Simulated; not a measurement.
# Mg4Sn4Sr4, PBE: a self-consistent calculation at fixed positions

Program: an electronic-structure code (development build), plane waves with its own PAW datasets. The cell matches entry 1523525 of the Crystallography Open Database, at 1.000 times its volume per atom.

## Input

Lengths are in Å, energies in eV and positions fractional. Keys for the starting density, mixing and convergence are left out.

```yaml
crystal:
  lattice:
    - [8.180325, 0.0, 0.0]
    - [0.0, 4.920195, 0.0]
    - [0.0, 0.0, 8.750347]
  atoms:
    - { symbol: Mg, position: [0.644, 0.25, 0.066] }
    - { symbol: Mg, position: [0.856, 0.75, 0.566] }
    - { symbol: Mg, position: [0.144, 0.25, 0.434] }
    - { symbol: Mg, position: [0.356, 0.75, 0.934] }
    - { symbol: Sn, position: [0.278, 0.25, 0.108] }
    - { symbol: Sn, position: [0.222, 0.75, 0.608] }
    - { symbol: Sn, position: [0.778, 0.25, 0.392] }
    - { symbol: Sn, position: [0.722, 0.75, 0.892] }
    - { symbol: Sr, position: [0.511, 0.25, 0.688] }
    - { symbol: Sr, position: [0.989, 0.75, 0.188] }
    - { symbol: Sr, position: [0.011, 0.25, 0.812] }
    - { symbol: Sr, position: [0.489, 0.75, 0.312] }
kpoints:
  mp_grid: { grid: [3, 4, 2], shift: [0.0, 0.5, 0.0] }
magnetization:
  spin_polarized: false
scf:
  occupations: { method: fermi_dirac }
  lower_state_search: "off"
hamiltonian:
  pseudopotentials: { kind: paw }
  xc: pbe
basis:
  ecutwfc: 420
```

## Result

- Free energy: -45975.8149 eV per cell, -3831.3179 eV per atom (its zero depends on the PAW datasets)
- Energy extrapolated to zero smearing: -45975.7874 eV per cell
- Valence electrons: 136
- k-points at the start of the run: 8
- Spin: not polarised

Electrons near each atom are the smooth valence density's integral over a sphere (radii in Å: Mg 1.40, Sn 1.40, Sr 1.40). The spheres may overlap, only waves up to 11 Å⁻¹ are summed, and the values aren't ionic charges.

| Atom | Electrons |
|---|---|
| Mg 1 | 8.88 |
| Mg 2 | 8.88 |
| Mg 3 | 8.88 |
| Mg 4 | 8.88 |
| Sn 5 | 12.35 |
| Sn 6 | 12.35 |
| Sn 7 | 12.35 |
| Sn 8 | 12.35 |
| Sr 9 | 8.03 |
| Sr 10 | 8.03 |
| Sr 11 | 8.03 |
| Sr 12 | 8.03 |

Long-wave Fourier components of the smooth valence density, as its integral over the cell times exp(-iG·r), in electrons:

| h k l | d, Å | Re | Im |
|---|---|---|---|
| 1 0 1 | 5.976 | -14.8 | 0.00 |
| 1 0 -1 | 5.976 | -14.8 | 0.00 |
| 0 0 2 | 4.375 | 12.5 | 0.00 |
| 0 1 1 | 4.289 | -15.8 | 0.00 |
| 0 1 -1 | 4.289 | 15.8 | 0.00 |
| 2 0 0 | 4.090 | -21.6 | 0.00 |
| 1 0 2 | 3.858 | -18.9 | 0.00 |
| 1 0 -2 | 3.858 | 18.9 | 0.00 |
| 1 1 1 | 3.798 | -8.32 | 0.00 |
| 1 1 -1 | 3.798 | -8.32 | 0.00 |
| 1 -1 1 | 3.798 | 8.32 | 0.00 |
| 1 -1 -1 | 3.798 | 8.32 | 0.00 |
| 2 0 1 | 3.705 | -0.72 | 0.00 |
| 2 0 -1 | 3.705 | 0.72 | 0.00 |

This state isn't known to be the ground state.
